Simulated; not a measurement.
# Ag2In2O4, a composed functional: a self-consistent calculation at fixed positions

Program: an electronic-structure code (development build), plane waves with its own PAW datasets. The cell is a known structure type with other elements put in, at an estimated volume. It was generated, and needn't be a real material.

## Input

Lengths are in Å, energies in eV and positions fractional. Keys for the starting density, mixing and convergence are left out.

```yaml
crystal:
  lattice:
    - [3.030379, 0.0, 0.0]
    - [-1.51519, 2.624388, 0.0]
    - [0.0, 0.0, 11.906785]
  atoms:
    - { symbol: Ag, position: [0.3333, 0.6667, 0.25] }
    - { symbol: Ag, position: [0.6666, 0.3333, 0.75] }
    - { symbol: In, position: [0.0, 0.0, 0.0] }
    - { symbol: In, position: [0.0, 0.0, 0.5] }
    - { symbol: O, position: [0.3333, 0.6667, 0.0765] }
    - { symbol: O, position: [0.6666, 0.3333, 0.5765] }
    - { symbol: O, position: [0.3333, 0.6667, 0.4235] }
    - { symbol: O, position: [0.6667, 0.3334, 0.9235] }
kpoints:
  mp_grid: { grid: [7, 7, 2], shift: [0.0, 0.0, 0.5] }
magnetization:
  spin_polarized: false
scf:
  occupations: { method: fermi_dirac }
  lower_state_search: "off"
hamiltonian:
  pseudopotentials: { kind: paw }
  xc:
    exchange: { pbe: { weight: 1.0, kappa: 1.246, mu: 0.2269 } }
    correlation: lda
basis:
  ecutwfc: 420
```

## Result

- Free energy: -28943.3328 eV per cell, -3617.9166 eV per atom (its zero depends on the PAW datasets)
- Energy extrapolated to zero smearing: -28943.3328 eV per cell
- Valence electrons: 88
- k-points at the start of the run: 49
- Spin: not polarised

Electrons near each atom are the smooth valence density's integral over a sphere (radii in Å: Ag 1.40, In 1.40, O 0.95). The spheres may overlap, only waves up to 11 Å⁻¹ are summed, and the values aren't ionic charges.

| Atom | Electrons |
|---|---|
| Ag 1 | 18.23 |
| Ag 2 | 18.23 |
| In 3 | 12.79 |
| In 4 | 12.79 |
| O 5 | 5.98 |
| O 6 | 5.98 |
| O 7 | 5.98 |
| O 8 | 5.98 |

Long-wave Fourier components of the smooth valence density, as the integral over the cell of the density times exp(-iG·r), in electrons:

| h k l | d, Å | Re | Im |
|---|---|---|---|
| 0 0 2 | 5.953 | 1.03 | 0.00 |
| 0 0 4 | 2.977 | 34.2 | 0.00 |
| 0 1 0 | 2.624 | -6.21 | 0.00 |
| 1 -1 0 | 2.624 | -6.22 | -0.01 |
| 1 0 0 | 2.624 | -6.22 | 0.00 |
| 0 1 1 | 2.563 | 25.8 | 0.00 |
| 0 1 -1 | 2.563 | -25.8 | 0.00 |
| 1 -1 1 | 2.563 | 25.8 | 0.01 |
| 1 -1 -1 | 2.563 | -25.8 | -0.01 |
| 1 0 1 | 2.563 | -25.8 | -0.01 |
| 1 0 -1 | 2.563 | 25.8 | 0.01 |
| 0 1 2 | 2.401 | 18.3 | 0.00 |
| 0 1 -2 | 2.401 | 18.3 | 0.00 |
| 1 -1 2 | 2.401 | 18.3 | 0.00 |

This state isn't known to be the ground state.
